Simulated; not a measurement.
# Sn2H8, r2SCAN: a self-consistent calculation at fixed positions

Program: an electronic-structure code (development build), plane waves with its own PAW datasets. The cell is a slab in vacuum. It was generated, and needn't be a real material.

## Input

Lengths are in Å, energies in eV and positions fractional. Keys for the starting density, mixing and convergence are left out.

```yaml
crystal:
  lattice:
    - [5.029209, 0.0, 0.0]
    - [-1.099512, 8.343808, 0.0]
    - [0.0, 0.0, 11.415586]
  atoms:
    - { symbol: Sn, position: [0.728089, 0.760964, 0.043307] }
    - { symbol: Sn, position: [0.146319, 0.262878, 0.091014] }
    - { symbol: H, position: [0.409261, 0.824156, 0.049765] }
    - { symbol: H, position: [0.860029, 0.762365, 0.176166] }
    - { symbol: H, position: [0.452976, 0.206813, 0.06752] }
    - { symbol: H, position: [0.596871, 0.403796, 0.29705] }
    - { symbol: H, position: [0.254438, 0.701444, 0.322457] }
    - { symbol: H, position: [0.483651, 0.03939, 0.294458] }
    - { symbol: H, position: [0.161498, 0.482731, 0.13436] }
    - { symbol: H, position: [0.950192, 0.143411, 0.180913] }
kpoints:
  mp_grid: { grid: [4, 2, 1], shift: [0.0, 0.0, 0.0] }
magnetization:
  spin_polarized: false
scf:
  occupations: { method: methfessel_paxton, width: 0.0277 }
  lower_state_search: "off"
hamiltonian:
  pseudopotentials: { kind: paw }
  xc: r2scan
basis:
  ecutwfc: 500
```

## Result

- Free energy: -12190.7354 eV per cell, -1219.0735 eV per atom (its zero depends on the PAW datasets)
- Energy extrapolated to zero smearing: -12190.7351 eV per cell
- Valence electrons: 36
- k-points at the start of the run: 6
- Spin: not polarised

Electrons near each atom are the smooth valence density's integral over a sphere (radii in Å: Sn 1.40, H 0.66). The spheres may overlap, only waves up to 11 Å⁻¹ are summed, and the values aren't ionic charges.

| Atom | Electrons |
|---|---|
| Sn 1 | 12.26 |
| Sn 2 | 12.32 |
| H 3 | 0.65 |
| H 4 | 0.69 |
| H 5 | 0.65 |
| H 6 | 0.44 |
| H 7 | 0.41 |
| H 8 | 0.42 |
| H 9 | 0.56 |
| H 10 | 0.65 |

Long-wave Fourier components of the smooth valence density, as its integral over the cell times exp(-iG·r), in electrons:

| h k l | d, Å | Re | Im |
|---|---|---|---|
| 0 0 1 | 11.416 | 26.1 | -16.8 |
| 0 1 0 | 8.344 | 0.10 | 0.39 |
| 0 1 1 | 6.736 | -2.94 | 1.73 |
| 0 1 -1 | 6.736 | 3.58 | 1.24 |
| 0 0 2 | 5.708 | 12.7 | -18.2 |
| 1 0 0 | 4.986 | 3.82 | 1.18 |
| 0 1 2 | 4.711 | -4.21 | 5.09 |
| 0 1 -2 | 4.711 | 5.09 | 4.67 |
| 1 0 1 | 4.569 | 1.78 | -0.09 |
| 1 0 -1 | 4.569 | 5.99 | 5.09 |
| 1 -1 0 | 4.550 | 16.8 | 8.89 |
| 1 -1 1 | 4.226 | 19.9 | 2.00 |
| 1 -1 -1 | 4.226 | 11.7 | 14.1 |
| 0 2 0 | 4.172 | -21.4 | 2.87 |

This state isn't known to be the ground state.
